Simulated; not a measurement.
# Pr3Se3Co4B2, PBE: a self-consistent calculation at fixed positions

Program: an electronic-structure code (development build), plane waves with its own PAW datasets. The cell is a stack of two films. It was generated, and needn't be a real material.

## Input

Lengths are in Å, energies in eV and positions fractional. Keys for the starting density, mixing and convergence are left out.

```yaml
crystal:
  lattice:
    - [4.134552, -0.100269, -0.161475]
    - [1.933165, 3.536736, 0.002273]
    - [-0.567974, 0.327366, 14.947485]
  atoms:
    - { symbol: Pr, position: [0.286304, 0.305241, 0.059719] }
    - { symbol: Pr, position: [0.633392, 0.647288, 0.283726] }
    - { symbol: Pr, position: [0.002811, 0.965468, 0.539804] }
    - { symbol: Se, position: [0.929636, 0.994433, 0.186388] }
    - { symbol: Se, position: [0.27244, 0.313633, 0.41389] }
    - { symbol: Se, position: [0.634869, 0.641822, 0.654091] }
    - { symbol: Co, position: [0.085649, 0.796472, 0.927091] }
    - { symbol: Co, position: [0.418285, 0.140269, 0.858724] }
    - { symbol: Co, position: [0.749323, 0.448454, 0.939381] }
    - { symbol: Co, position: [0.934474, 0.651054, 0.782011] }
    - { symbol: B, position: [0.929453, 0.116813, 0.830743] }
    - { symbol: B, position: [0.436304, 0.686333, 0.820059] }
kpoints:
  mp_grid: { grid: [5, 5, 2], shift: [0.5, 0.5, 0.0] }
magnetization:
  spin_polarized: false
scf:
  occupations: { method: fermi_dirac }
  lower_state_search: "off"
hamiltonian:
  pseudopotentials: { kind: paw }
  xc: pbe
basis:
  ecutwfc: 420
```

## Result

- Free energy: -58034.0429 eV per cell, -4836.1702 eV per atom (its zero depends on the PAW datasets)
- Energy extrapolated to zero smearing: -58033.3307 eV per cell
- Valence electrons: 161
- k-points at the start of the run: 26
- Spin: not polarised

Electrons near each atom are the smooth valence density's integral over a sphere (radii in Å: Pr 1.40, Se 1.40, Co 1.39, B 1.15). The spheres may overlap, only waves up to 11 Å⁻¹ are summed, and the values aren't ionic charges.

| Atom | Electrons |
|---|---|
| Pr 1 | 10.57 |
| Pr 2 | 10.51 |
| Pr 3 | 10.42 |
| Se 4 | 15.26 |
| Se 5 | 15.12 |
| Se 6 | 15.20 |
| Co 7 | 17.45 |
| Co 8 | 17.37 |
| Co 9 | 17.18 |
| Co 10 | 17.35 |
| B 11 | 3.29 |
| B 12 | 3.06 |

Long-wave Fourier components of the smooth valence density, as its integral over the cell times exp(-iG·r), in electrons:

| h k l | d, Å | Re | Im |
|---|---|---|---|
| 0 0 1 | 14.904 | 27.9 | 25.0 |
| 0 0 2 | 7.452 | -0.68 | 30.5 |
| 0 0 3 | 4.968 | -13.0 | 22.3 |
| 0 0 4 | 3.726 | -14.2 | 20.4 |
| 1 0 0 | 3.665 | 14.4 | 6.01 |
| 1 0 -1 | 3.634 | 17.0 | 3.94 |
| 0 1 0 | 3.580 | -7.56 | 8.88 |
| 0 1 1 | 3.515 | -16.6 | -12.7 |
| 1 0 1 | 3.489 | 0.30 | 2.41 |
| 1 1 0 | 3.483 | -9.09 | 4.71 |
| 0 1 -1 | 3.449 | 18.4 | 11.0 |
| 1 1 -1 | 3.424 | 2.67 | 20.8 |
| 1 0 -2 | 3.410 | -14.6 | -16.3 |
| 1 1 1 | 3.360 | 10.6 | -6.89 |

This state isn't known to be the ground state.
